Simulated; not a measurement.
# Sb2Na2Ti2O, PBE +U: a self-consistent calculation at fixed positions

Program: an electronic-structure code (development build), plane waves with its own PAW datasets. The cell is strained, with displaced atoms. It was generated, and needn't be a real material.

## Input

Lengths are in Å, energies in eV and positions fractional. Keys for the starting density, mixing and convergence are left out.

```yaml
crystal:
  lattice:
    - [0.023088, 4.270694, -0.013074]
    - [4.189312, 0.023088, 0.025556]
    - [2.05525, 2.172956, -8.668868]
  atoms:
    - { symbol: Sb, position: [0.123534, 0.104981, 0.752493], spin: 0.24 }
    - { symbol: Sb, position: [0.879204, 0.898657, 0.244902], spin: 0.24 }
    - { symbol: Na, position: [0.314185, 0.315209, 0.367619], spin: 0.24 }
    - { symbol: Na, position: [0.696683, 0.686661, 0.631106], spin: 0.24 }
    - { symbol: Ti, position: [0.514324, 0.016361, 0.990288], spin: 0.24 }
    - { symbol: Ti, position: [0.029884, 0.491812, 0.997376], spin: 0.24 }
    - { symbol: O, position: [0.499674, 0.494215, 0.99773], spin: 0.24 }
kpoints:
  mp_grid: { grid: [4, 5, 2], shift: [0.5, 0.0, 0.5] }
magnetization:
  spin_polarized: true
scf:
  occupations: { method: fermi_dirac }
  lower_state_search: "off"
hamiltonian:
  pseudopotentials: { kind: paw }
  xc: pbe
  hubbard:
    projectors: all-electron-ortho-atomic
    sites: [{ species: Ti, l: d, u_eff: 1.46 }]
basis:
  ecutwfc: 420
```

## Result

- Free energy: -21510.8712 eV per cell, -3072.9816 eV per atom (its zero depends on the PAW datasets)
- Valence electrons: 78
- Spin: collinear
- Total spin moment of the cell: about 1.9 μB

Electrons near each atom are the smooth valence density's integral over a sphere (radii in Å: Sb 1.40, Na 1.40, Ti 1.40, O 0.95). The spheres may overlap, only waves up to 11 Å⁻¹ are summed, and the values aren't ionic charges. The spin moments are the program's own, from other spheres that don't overlap.

| Atom | Electrons | Spin moment, μB |
|---|---|---|
| Sb 1 | 13.22 | -0.07 |
| Sb 2 | 13.19 | -0.07 |
| Na 3 | 8.26 | -0.01 |
| Na 4 | 8.26 | -0.01 |
| Ti 5 | 10.89 | 0.65 |
| Ti 6 | 10.88 | 0.66 |
| O 7 | 5.70 | -0.03 |

Long-wave Fourier components of the smooth valence density, as its integral over the cell times exp(-iG·r), in electrons:

| h k l | d, Å | Re | Im |
|---|---|---|---|
| 0 0 1 | 8.675 | 17.2 | 0.90 |
| 0 0 2 | 4.337 | -0.82 | 1.18 |
| 1 0 1 | 4.153 | 4.10 | -1.17 |
| 1 0 0 | 4.141 | 5.48 | -0.86 |
| 0 1 0 | 4.083 | 6.76 | -1.75 |
| 0 1 1 | 4.061 | 2.62 | -1.28 |
| 1 0 2 | 3.446 | -5.02 | -2.11 |
| 1 0 -1 | 3.425 | -5.18 | -0.67 |
| 0 1 -1 | 3.412 | -3.19 | -1.63 |
| 0 1 2 | 3.373 | -6.47 | -0.88 |
| 1 1 1 | 3.007 | 21.0 | 1.39 |
| 1 -1 0 | 2.974 | 21.0 | 1.15 |
| 0 0 3 | 2.892 | 27.5 | 1.92 |
| 1 1 0 | 2.845 | -16.1 | 2.78 |

This state isn't known to be the ground state.
